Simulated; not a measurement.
# Co2Be4, r2SCAN: a self-consistent calculation at fixed positions

Program: an electronic-structure code (development build), plane waves with its own PAW datasets. The cell is a known structure type with other elements put in, at an estimated volume. It was generated, and needn't be a real material.

## Input

Lengths are in Å, energies in eV and positions fractional. Keys for the starting density, mixing and convergence are left out.

```yaml
crystal:
  lattice:
    - [0.0, 2.818806, 2.818806]
    - [2.818806, 0.0, 2.818806]
    - [2.818806, 2.818806, 0.0]
  atoms:
    - { symbol: Co, position: [0.0, 0.0, 0.0] }
    - { symbol: Co, position: [0.25, 0.25, 0.25] }
    - { symbol: Be, position: [0.625, 0.625, 0.625] }
    - { symbol: Be, position: [0.125, 0.625, 0.625] }
    - { symbol: Be, position: [0.625, 0.625, 0.125] }
    - { symbol: Be, position: [0.625, 0.125, 0.625] }
kpoints:
  mp_grid: { grid: [6, 6, 6], shift: [0.0, 0.0, 0.0] }
magnetization:
  spin_polarized: false
scf:
  occupations: { method: gaussian, width: 0.2822 }
  lower_state_search: "off"
hamiltonian:
  pseudopotentials: { kind: paw }
  xc: r2scan
basis:
  ecutwfc: 500
```

## Result

- Free energy: -10637.3039 eV per cell, -1772.8840 eV per atom (its zero depends on the PAW datasets)
- Energy extrapolated to zero smearing: -10637.2459 eV per cell
- Valence electrons: 42
- k-points at the start of the run: 16
- Spin: not polarised

Electrons near each atom are the smooth valence density's integral over a sphere (radii in Å: Co 1.39, Be 1.31). The spheres may overlap, only waves up to 11 Å⁻¹ are summed, and the values aren't ionic charges.

| Atom | Electrons |
|---|---|
| Co 1 | 17.31 |
| Co 2 | 17.31 |
| Be 3 | 3.05 |
| Be 4 | 3.05 |
| Be 5 | 3.05 |
| Be 6 | 3.05 |

Long-wave Fourier components of the smooth valence density, as its integral over the cell times exp(-iG·r), in electrons:

| h k l | d, Å | Re | Im |
|---|---|---|---|
| 0 0 1 | 3.255 | 12.0 | -12.0 |
| 0 1 0 | 3.255 | 12.0 | -12.0 |
| 1 0 0 | 3.255 | 12.0 | -12.0 |
| 1 1 1 | 3.255 | 12.0 | 12.0 |
| 0 1 -1 | 1.993 | 19.0 | 0.00 |
| 1 0 -1 | 1.993 | 19.0 | 0.00 |
| 1 1 2 | 1.993 | 19.0 | 0.00 |
| 1 2 1 | 1.993 | 19.0 | 0.00 |
| 1 -1 0 | 1.993 | 19.0 | 0.00 |
| 2 1 1 | 1.993 | 19.0 | 0.00 |
| 0 1 2 | 1.700 | 8.07 | 8.07 |
| 0 2 1 | 1.700 | 8.07 | 8.07 |
| 1 0 2 | 1.700 | 8.07 | 8.07 |
| 1 1 -1 | 1.700 | 8.07 | -8.07 |

This state isn't known to be the ground state.
